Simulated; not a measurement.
# Os4, PBE: a self-consistent calculation at fixed positions

Program: an electronic-structure code (development build), plane waves with its own PAW datasets. The cell is a known structure type with other elements put in, at an estimated volume. It was generated, and needn't be a real material.

## Input

Lengths are in Å, energies in eV and positions fractional. Keys for the starting density, mixing and convergence are left out.

```yaml
crystal:
  lattice:
    - [1.27725182, 2.21226401, 0.0]
    - [-1.27725182, 2.21226401, 0.0]
    - [0.0, 0.0, 8.85075399]
  atoms:
    - { symbol: Os, position: [0.3333, 0.3334, 0.25], spin: 2, spin_axis: [1.0, 0.0, 0.0] }
    - { symbol: Os, position: [0.6666, 0.6667, 0.75], spin: 2, spin_axis: [1.0, 0.0, 0.0] }
    - { symbol: Os, position: [0.0, 0.0, 0.0], spin: 2, spin_axis: [1.0, 0.0, 0.0] }
    - { symbol: Os, position: [0.0, 0.0, 0.5], spin: 2, spin_axis: [1.0, 0.0, 0.0] }
kpoints:
  mp_grid: { grid: [8, 8, 2], shift: [0.0, 0.0, 0.5] }
magnetization:
  noncollinear: true
  spin_orbit: false
  spin_spiral: { q: [0.0, 0.0, 0.0] }
scf:
  occupations: { method: fermi_dirac }
hamiltonian:
  pseudopotentials: { kind: paw }
  xc: pbe
basis:
  ecutwfc: 420
```

## Result

- Free energy: -45535.8377 eV per cell, -11383.9594 eV per atom (its zero depends on the PAW datasets)
- Energy extrapolated to zero smearing: -45535.7857 eV per cell
- Valence electrons: 64
- k-points at the start of the run: 21
- Spin: spinor wavefunctions, with every site's spin moment under 0.01 μB

Electrons near each atom are the smooth valence density's integral over a sphere (radii in Å: Os 1.40). The spheres may overlap, only waves up to 11 Å⁻¹ are summed, and the values aren't ionic charges.

| Atom | Electrons |
|---|---|
| Os 1 | 15.70 |
| Os 2 | 15.70 |
| Os 3 | 15.70 |
| Os 4 | 15.70 |

Long-wave Fourier components of the smooth valence density, as its integral over the cell times exp(-iG·r), in electrons:

| h k l | d, Å | Re | Im |
|---|---|---|---|
| 0 0 4 | 2.213 | 24.4 | 0.00 |
| 0 1 0 | 2.212 | 6.04 | 0.00 |
| 1 0 0 | 2.212 | 6.04 | 0.00 |
| 1 1 0 | 2.212 | 6.05 | 0.00 |
| 0 1 1 | 2.146 | -9.96 | 0.00 |
| 0 1 -1 | 2.146 | 9.96 | 0.00 |
| 1 0 1 | 2.146 | -9.96 | 0.00 |
| 1 0 -1 | 2.146 | 9.96 | 0.00 |
| 1 1 1 | 2.146 | 9.96 | 0.00 |
| 1 1 -1 | 2.146 | -9.96 | 0.00 |
| 0 1 2 | 1.979 | 14.9 | 0.00 |
| 0 1 -2 | 1.979 | 14.9 | 0.00 |
| 1 0 2 | 1.979 | 14.9 | 0.00 |
| 1 0 -2 | 1.979 | 14.9 | 0.00 |

This state isn't known to be the ground state.
